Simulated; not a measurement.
# CrKP2S6, PBE: a self-consistent calculation at fixed positions

Program: an electronic-structure code (development build), plane waves with its own PAW datasets. The cell is a crystal's, with a point defect. It was generated, and needn't be a real material.

## Input

Lengths are in Å, energies in eV and positions fractional. Keys for the starting density, mixing and convergence are left out.

```yaml
crystal:
  lattice:
    - [4.336424, 4.971974, 0.023799]
    - [4.327381, -4.96394, 0.177785]
    - [0.74295, 0.101142, -6.477827]
  atoms:
    - { symbol: Cr, position: [0.510621, 0.502701, 0.991436], spin: 3.0 }
    - { symbol: K, position: [0.089023, 0.901885, 0.497395] }
    - { symbol: P, position: [0.043738, 0.358799, 0.926165] }
    - { symbol: P, position: [0.642016, 0.963955, 0.081305] }
    - { symbol: S, position: [0.824171, 0.486098, 0.754267] }
    - { symbol: S, position: [0.531834, 0.183195, 0.229677] }
    - { symbol: S, position: [0.510478, 0.851535, 0.816086] }
    - { symbol: S, position: [0.139917, 0.485965, 0.187149] }
    - { symbol: S, position: [0.323153, 0.366402, 0.710978] }
    - { symbol: S, position: [0.988772, 0.019398, 0.993801] }
kpoints:
  mp_grid: { grid: [3, 3, 3], shift: [0.5, 0.5, 0.0] }
magnetization:
  spin_polarized: true
scf:
  occupations: { method: gaussian, width: 0.0606 }
hamiltonian:
  pseudopotentials: { kind: paw }
  xc: pbe
total_charge: -2
basis:
  ecutwfc: 420
```

## Result

- Free energy: -11833.9253 eV per cell, -1183.3925 eV per atom (its zero depends on the PAW datasets)
- Energy extrapolated to zero smearing: -11833.9215 eV per cell
- Valence electrons: 71
- k-points at the start of the run: 14
- Spin: collinear
- Total spin moment of the cell: about 3.4 μB

Electrons near each atom are the smooth valence density's integral over a sphere (radii in Å: Cr 1.40, K 1.40, P 1.39, S 1.32). The spheres may overlap, only waves up to 11 Å⁻¹ are summed, and the values aren't ionic charges. The spin moments are the program's own, from other spheres that don't overlap.

| Atom | Electrons | Spin moment, μB |
|---|---|---|
| Cr 1 | 13.13 | 3.25 |
| K 2 | 7.81 | 0.00 |
| P 3 | 5.16 | -0.07 |
| P 4 | 5.12 | 0.01 |
| S 5 | 5.43 | -0.09 |
| S 6 | 5.58 | -0.01 |
| S 7 | 5.44 | -0.02 |
| S 8 | 5.49 | -0.04 |
| S 9 | 5.39 | 0.01 |
| S 10 | 5.41 | -0.06 |

Long-wave Fourier components of the smooth valence density, as its integral over the cell times exp(-iG·r), in electrons:

| h k l | d, Å | Re | Im |
|---|---|---|---|
| 0 1 0 | 6.519 | -8.49 | -3.40 |
| 1 0 0 | 6.510 | -6.71 | -3.40 |
| 0 0 1 | 6.491 | 20.7 | 5.57 |
| 1 -1 0 | 4.966 | 10.4 | 1.18 |
| 1 0 1 | 4.816 | -13.8 | 5.64 |
| 0 1 1 | 4.715 | -14.0 | -9.62 |
| 0 1 -1 | 4.493 | -9.12 | 1.37 |
| 1 0 -1 | 4.405 | -11.4 | 6.23 |
| 1 1 0 | 4.315 | 7.34 | 3.10 |
| 1 -1 1 | 4.005 | 6.70 | 16.6 |
| 1 -1 -1 | 3.886 | 8.15 | 7.03 |
| 1 1 1 | 3.754 | 12.8 | -2.81 |
| 1 1 -1 | 3.452 | -5.62 | -1.02 |
| 0 2 0 | 3.260 | 18.6 | 11.5 |

This state isn't known to be the ground state.
